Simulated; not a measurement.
# Ge3Yb3Ag3, PBE: a self-consistent calculation at fixed positions

Program: an electronic-structure code (development build), plane waves with its own PAW datasets. The cell is a slab in vacuum. It was generated, and needn't be a real material.

## Input

Lengths are in Å, energies in eV and positions fractional. Keys for the starting density, mixing and convergence are left out.

```yaml
crystal:
  lattice:
    - [7.02201, 0.0, 0.0]
    - [-3.590223, -5.963385, 0.0]
    - [0.0, 0.0, 13.804684]
  atoms:
    - { symbol: Ge, position: [0.001491, 0.017048, 0.226378] }
    - { symbol: Yb, position: [0.015808, 0.598138, 0.22165] }
    - { symbol: Yb, position: [0.438018, 0.453583, 0.223237] }
    - { symbol: Yb, position: [0.599944, 0.017683, 0.227267] }
    - { symbol: Ge, position: [0.662017, 0.336519, 0.072958] }
    - { symbol: Ge, position: [0.323158, 0.67267, 0.072157] }
    - { symbol: Ag, position: [0.001762, 0.269824, 0.074911] }
    - { symbol: Ag, position: [0.754244, 0.749204, 0.069009] }
    - { symbol: Ag, position: [0.234214, 0.995629, 0.068478] }
kpoints:
  mp_grid: { grid: [3, 3, 1], shift: [0.0, 0.5, 0.0] }
magnetization:
  spin_polarized: false
scf:
  occupations: { method: fermi_dirac }
  lower_state_search: "off"
hamiltonian:
  pseudopotentials: { kind: paw }
  xc: pbe
basis:
  ecutwfc: 420
```

## Result

- Free energy: -77040.1745 eV per cell, -8560.0194 eV per atom (its zero depends on the PAW datasets)
- Energy extrapolated to zero smearing: -77039.9536 eV per cell
- Valence electrons: 171
- k-points at the start of the run: 5
- Spin: not polarised

Electrons near each atom are the smooth valence density's integral over a sphere (radii in Å: Ge 1.40, Yb 1.40, Ag 1.40). The spheres may overlap, only waves up to 11 Å⁻¹ are summed, and the values aren't ionic charges.

| Atom | Electrons |
|---|---|
| Ge 1 | 12.86 |
| Yb 2 | 22.04 |
| Yb 3 | 22.04 |
| Yb 4 | 22.05 |
| Ge 5 | 12.85 |
| Ge 6 | 12.89 |
| Ag 7 | 18.13 |
| Ag 8 | 18.07 |
| Ag 9 | 18.06 |

Long-wave Fourier components of the smooth valence density, as its integral over the cell times exp(-iG·r), in electrons:

| h k l | d, Å | Re | Im |
|---|---|---|---|
| 0 0 1 | 13.805 | 88.5 | -119 |
| 0 0 2 | 6.902 | -25.9 | -86.1 |
| 1 -1 0 | 6.086 | -0.07 | 1.72 |
| 1 0 0 | 6.016 | 3.85 | 1.51 |
| 0 1 0 | 5.963 | -1.66 | 3.45 |
| 1 -1 1 | 5.569 | 5.46 | 0.59 |
| 1 -1 -1 | 5.569 | -0.85 | -3.65 |
| 1 0 1 | 5.515 | 7.69 | -0.75 |
| 1 0 -1 | 5.515 | 3.75 | -0.45 |
| 0 1 1 | 5.474 | 2.72 | 4.86 |
| 0 1 -1 | 5.474 | -1.62 | -1.32 |
| 0 0 3 | 4.602 | -17.9 | -5.56 |
| 1 -1 2 | 4.565 | 5.11 | -5.66 |
| 1 -1 -2 | 4.565 | 5.35 | -4.32 |

This state isn't known to be the ground state.
